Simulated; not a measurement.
# Ta4O10, PBE: a self-consistent calculation at fixed positions

Program: an electronic-structure code (development build), plane waves with its own PAW datasets. The cell matches entry 2102123 of the Crystallography Open Database, at 1.000 times its volume per atom.

## Input

Lengths are in Å, energies in eV and positions fractional. Keys for the starting density, mixing and convergence are left out.

```yaml
crystal:
  lattice:
    - [6.39265, 2.42685, 0.0]
    - [6.39265, -2.42685, 0.0]
    - [1.36195, 0.0, -5.35719]
  atoms:
    - { symbol: Ta, position: [0.3865, 0.8925, 0.7377] }
    - { symbol: Ta, position: [0.1075, 0.6135, 0.7623] }
    - { symbol: Ta, position: [0.6135, 0.1075, 0.2623] }
    - { symbol: Ta, position: [0.8925, 0.3865, 0.2377] }
    - { symbol: O, position: [0.102, 0.898, 0.75] }
    - { symbol: O, position: [0.898, 0.102, 0.25] }
    - { symbol: O, position: [0.44, 0.338, 0.01] }
    - { symbol: O, position: [0.662, 0.56, 0.49] }
    - { symbol: O, position: [0.56, 0.662, 0.99] }
    - { symbol: O, position: [0.338, 0.44, 0.51] }
    - { symbol: O, position: [0.73, 0.868, 0.645] }
    - { symbol: O, position: [0.132, 0.27, 0.855] }
    - { symbol: O, position: [0.27, 0.132, 0.355] }
    - { symbol: O, position: [0.868, 0.73, 0.145] }
kpoints:
  mp_grid: { grid: [4, 4, 4], shift: [0.0, 0.0, 0.0] }
magnetization:
  spin_polarized: false
scf:
  occupations: { method: tetrahedron }
  lower_state_search: "off"
hamiltonian:
  pseudopotentials: { kind: paw }
  xc: pbe
basis:
  ecutwfc: 420
```

## Result

- Free energy: -45415.7517 eV per cell, -3243.9823 eV per atom (its zero depends on the PAW datasets)
- Valence electrons: 112
- k-points at the start of the run: 24
- Spin: not polarised

Electrons near each atom are the smooth valence density's integral over a sphere (radii in Å: Ta 1.40, O 0.95). The spheres may overlap, only waves up to 11 Å⁻¹ are summed, and the values aren't ionic charges.

| Atom | Electrons |
|---|---|
| Ta 1 | 12.48 |
| Ta 2 | 12.48 |
| Ta 3 | 12.48 |
| Ta 4 | 12.48 |
| O 5 | 5.83 |
| O 6 | 5.83 |
| O 7 | 5.97 |
| O 8 | 5.97 |
| O 9 | 5.97 |
| O 10 | 5.97 |
| O 11 | 5.81 |
| O 12 | 5.81 |
| O 13 | 5.81 |
| O 14 | 5.81 |

Long-wave Fourier components of the smooth valence density, as its integral over the cell times exp(-iG·r), in electrons:

| h k l | d, Å | Re | Im |
|---|---|---|---|
| 1 1 0 | 6.196 | -10.8 | 0.00 |
| 0 1 0 | 4.519 | -0.62 | 0.00 |
| 1 0 0 | 4.519 | -0.62 | 0.00 |
| 0 1 1 | 3.618 | -26.4 | 0.00 |
| 1 0 1 | 3.618 | 26.4 | 0.00 |
| 0 1 -1 | 3.311 | 19.8 | 0.00 |
| 1 0 -1 | 3.311 | -19.8 | 0.00 |
| 1 2 0 | 3.146 | 2.29 | 0.00 |
| 2 1 0 | 3.146 | 2.29 | 0.00 |
| 2 2 0 | 3.098 | -26.8 | 0.00 |
| 1 2 1 | 2.966 | 18.8 | 0.00 |
| 2 1 1 | 2.966 | -18.8 | 0.00 |
| 1 1 2 | 2.714 | 10.3 | 0.00 |
| 0 0 2 | 2.679 | -18.3 | 0.00 |

This state isn't known to be the ground state.
